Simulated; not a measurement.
# SbNiMg, a composed functional: a self-consistent calculation at fixed positions

Program: an electronic-structure code (development build), plane waves with its own PAW datasets. The cell is a crystal's, with a point defect. It was generated, and needn't be a real material.

## Input

Lengths are in Å, energies in eV and positions fractional. Keys for the starting density, mixing and convergence are left out.

```yaml
crystal:
  lattice:
    - [-0.109354, 2.992644, 2.919986]
    - [3.030216, -0.107752, 2.918384]
    - [3.096558, 3.057385, -0.174094]
  atoms:
    - { symbol: Sb, position: [0.548979, 0.554806, 0.528472] }
    - { symbol: Ni, position: [0.764551, 0.753105, 0.732179] }
    - { symbol: Mg, position: [0.009742, 0.01907, 0.974232] }
kpoints:
  mp_grid: { grid: [5, 5, 5], shift: [0.5, 0.5, 0.5] }
magnetization:
  spin_polarized: false
scf:
  occupations: { method: fermi_dirac }
  lower_state_search: "off"
hamiltonian:
  pseudopotentials: { kind: paw }
  xc: { exchange: { rpw86: 0.55, rpbe: 0.45 }, correlation: pbe }
basis:
  ecutwfc: 420
```

## Result

- Free energy: -14303.2879 eV per cell, -4767.7626 eV per atom (its zero depends on the PAW datasets)
- Energy extrapolated to zero smearing: -14303.2640 eV per cell
- Valence electrons: 43
- k-points at the start of the run: 63
- Spin: not polarised

Electrons near each atom are the smooth valence density's integral over a sphere (radii in Å: Sb 1.40, Ni 1.38, Mg 1.40). The spheres may overlap, only waves up to 11 Å⁻¹ are summed, and the values aren't ionic charges.

| Atom | Electrons |
|---|---|
| Sb 1 | 13.45 |
| Ni 2 | 18.07 |
| Mg 3 | 9.10 |

Long-wave Fourier components of the smooth valence density, as the integral over the cell of the density times exp(-iG·r), in electrons:

| h k l | d, Å | Re | Im |
|---|---|---|---|
| 0 0 1 | 3.660 | -4.21 | 17.8 |
| 0 1 0 | 3.554 | -1.68 | 17.2 |
| 1 0 0 | 3.554 | -0.70 | 17.2 |
| 1 1 1 | 3.389 | 0.97 | -7.36 |
| 0 1 1 | 3.114 | 1.27 | -5.56 |
| 1 0 1 | 3.075 | 1.30 | -3.80 |
| 1 1 0 | 2.999 | 0.43 | -5.17 |
| 1 0 -1 | 2.225 | 23.7 | -4.51 |
| 0 1 -1 | 2.211 | 23.6 | -4.27 |
| 1 -1 0 | 2.206 | 23.9 | -0.21 |
| 1 1 2 | 2.170 | 20.4 | -3.22 |
| 1 2 1 | 2.100 | 19.1 | -6.63 |
| 2 1 1 | 2.088 | 19.2 | -6.93 |
| 0 1 2 | 1.902 | 3.37 | -5.10 |

This state isn't known to be the ground state. Spin polarisation was switched off, and a magnetic state may lie much lower.
